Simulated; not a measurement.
# Y2Se6Ag2Ba2, r2SCAN: a self-consistent calculation at fixed positions

Program: an electronic-structure code (development build), plane waves with its own PAW datasets. The cell is strained, with displaced atoms. It was generated, and needn't be a real material.

## Input

Lengths are in Å, energies in eV and positions fractional. Keys for the starting density, mixing and convergence are left out.

```yaml
crystal:
  lattice:
    - [4.196676, -0.040348, -0.036585]
    - [2.165109, -7.113846, -0.008653]
    - [0.091794, 0.014615, -10.704482]
  atoms:
    - { symbol: "Y", position: [0.005614, 0.981846, 0.989286] }
    - { symbol: "Y", position: [0.012868, 0.997963, 0.477095] }
    - { symbol: Se, position: [0.642678, 0.714924, 0.961958] }
    - { symbol: Se, position: [0.35269, 0.278387, 0.43909] }
    - { symbol: Se, position: [0.360352, 0.297586, 0.044082] }
    - { symbol: Se, position: [0.58653, 0.742032, 0.547092] }
    - { symbol: Ag, position: [0.531253, 0.937186, 0.740238] }
    - { symbol: Ag, position: [0.45091, 0.060566, 0.248315] }
    - { symbol: Se, position: [0.08849, 0.835771, 0.2531] }
    - { symbol: Se, position: [0.917294, 0.167075, 0.742336] }
    - { symbol: Ba, position: [0.292768, 0.500427, 0.770995] }
    - { symbol: Ba, position: [0.718129, 0.506276, 0.242463] }
kpoints:
  mp_grid: { grid: [5, 3, 2], shift: [0.0, 0.0, 0.5] }
magnetization:
  spin_polarized: false
scf:
  occupations: { method: fermi_dirac }
  lower_state_search: "off"
hamiltonian:
  pseudopotentials: { kind: paw }
  xc: r2scan
basis:
  ecutwfc: 500
```

## Result

- Free energy: -67745.7442 eV per cell, -5645.4787 eV per atom (its zero depends on the PAW datasets)
- Energy extrapolated to zero smearing: -67745.7441 eV per cell
- Valence electrons: 176
- k-points at the start of the run: 15
- Spin: not polarised

Electrons near each atom are the smooth valence density's integral over a sphere (radii in Å: Y 1.40, Se 1.40, Ag 1.40, Ba 1.40). The spheres may overlap, only waves up to 11 Å⁻¹ are summed, and the values aren't ionic charges.

| Atom | Electrons |
|---|---|
| Y 1 | 8.70 |
| Y 2 | 8.83 |
| Se 3 | 15.15 |
| Se 4 | 15.14 |
| Se 5 | 15.08 |
| Se 6 | 15.18 |
| Ag 7 | 18.15 |
| Ag 8 | 18.17 |
| Se 9 | 15.29 |
| Se 10 | 15.16 |
| Ba 11 | 7.35 |
| Ba 12 | 7.36 |

Long-wave Fourier components of the smooth valence density, as its integral over the cell times exp(-iG·r), in electrons:

| h k l | d, Å | Re | Im |
|---|---|---|---|
| 0 0 1 | 10.703 | 0.42 | -2.74 |
| 0 1 0 | 7.093 | 39.0 | 2.03 |
| 0 1 -1 | 5.920 | -2.36 | 0.28 |
| 0 1 1 | 5.904 | -11.0 | 0.77 |
| 0 0 2 | 5.352 | -11.7 | 2.37 |
| 0 1 -2 | 4.278 | -27.6 | 3.68 |
| 0 1 2 | 4.266 | -22.1 | 2.01 |
| 1 1 0 | 4.044 | -21.2 | -3.73 |
| 1 0 0 | 4.003 | -30.6 | -6.20 |
| 1 1 1 | 3.803 | 17.8 | 5.80 |
| 1 0 1 | 3.771 | -19.6 | 1.90 |
| 1 1 -1 | 3.764 | -18.7 | 2.94 |
| 1 0 -1 | 3.728 | 23.0 | 3.79 |
| 0 0 3 | 3.568 | 7.26 | -3.36 |

This state isn't known to be the ground state.
